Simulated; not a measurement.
# AlHgSe4, r2SCAN: a self-consistent calculation at fixed positions

Program: an electronic-structure code (development build), plane waves with its own PAW datasets. The cell is a crystal's, with a point defect. It was generated, and needn't be a real material.

## Input

Lengths are in Å, energies in eV and positions fractional. Keys for the starting density, mixing and convergence are left out.

```yaml
crystal:
  lattice:
    - [-0.031944, 5.704405, 0.119743]
    - [5.890806, -0.031944, -0.054293]
    - [2.980509, 2.723578, -5.560975]
  atoms:
    - { symbol: Al, position: [0.742799, 0.22785, 0.509639] }
    - { symbol: Hg, position: [0.987302, 0.017409, 0.996858] }
    - { symbol: Se, position: [0.381002, 0.394484, 0.739565] }
    - { symbol: Se, position: [0.588115, 0.123156, 0.262242] }
    - { symbol: Se, position: [0.90687, 0.85796, 0.746885] }
    - { symbol: Se, position: [0.134528, 0.571572, 0.290245] }
kpoints:
  mp_grid: { grid: [4, 4, 3], shift: [0.0, 0.0, 0.5] }
magnetization:
  spin_polarized: false
scf:
  occupations: { method: gaussian, width: 0.0504 }
  lower_state_search: "off"
hamiltonian:
  pseudopotentials: { kind: paw }
  xc: r2scan
basis:
  ecutwfc: 500
```

## Result

- Free energy: -36280.5945 eV per cell, -6046.7657 eV per atom (its zero depends on the PAW datasets)
- Energy extrapolated to zero smearing: -36280.5897 eV per cell
- Valence electrons: 87
- k-points at the start of the run: 26
- Spin: not polarised

Electrons near each atom are the smooth valence density's integral over a sphere (radii in Å: Al 1.40, Hg 1.40, Se 1.40). The spheres may overlap, only waves up to 11 Å⁻¹ are summed, and the values aren't ionic charges.

| Atom | Electrons |
|---|---|
| Al 1 | 1.99 |
| Hg 2 | 18.64 |
| Se 3 | 14.81 |
| Se 4 | 14.85 |
| Se 5 | 14.90 |
| Se 6 | 14.77 |

Long-wave Fourier components of the smooth valence density, as its integral over the cell times exp(-iG·r), in electrons:

| h k l | d, Å | Re | Im |
|---|---|---|---|
| 0 0 1 | 5.589 | 9.58 | 0.88 |
| 0 1 1 | 5.250 | 13.4 | -0.33 |
| 0 1 0 | 5.173 | 12.0 | -4.76 |
| 1 0 0 | 5.165 | 15.4 | -1.94 |
| 1 0 1 | 4.996 | 14.4 | 6.83 |
| 1 -1 0 | 4.118 | 14.5 | 2.34 |
| 1 1 1 | 4.075 | 14.1 | 4.27 |
| 1 -1 -1 | 3.384 | 12.4 | -43.1 |
| 1 1 0 | 3.320 | 11.1 | 44.8 |
| 1 1 2 | 3.267 | 11.4 | -45.2 |
| 1 -1 1 | 3.250 | 20.4 | 45.2 |
| 1 0 -1 | 3.179 | 13.1 | -1.18 |
| 0 1 2 | 3.175 | 13.9 | -2.57 |
| 0 1 -1 | 3.124 | 19.9 | -1.55 |

This state isn't known to be the ground state.
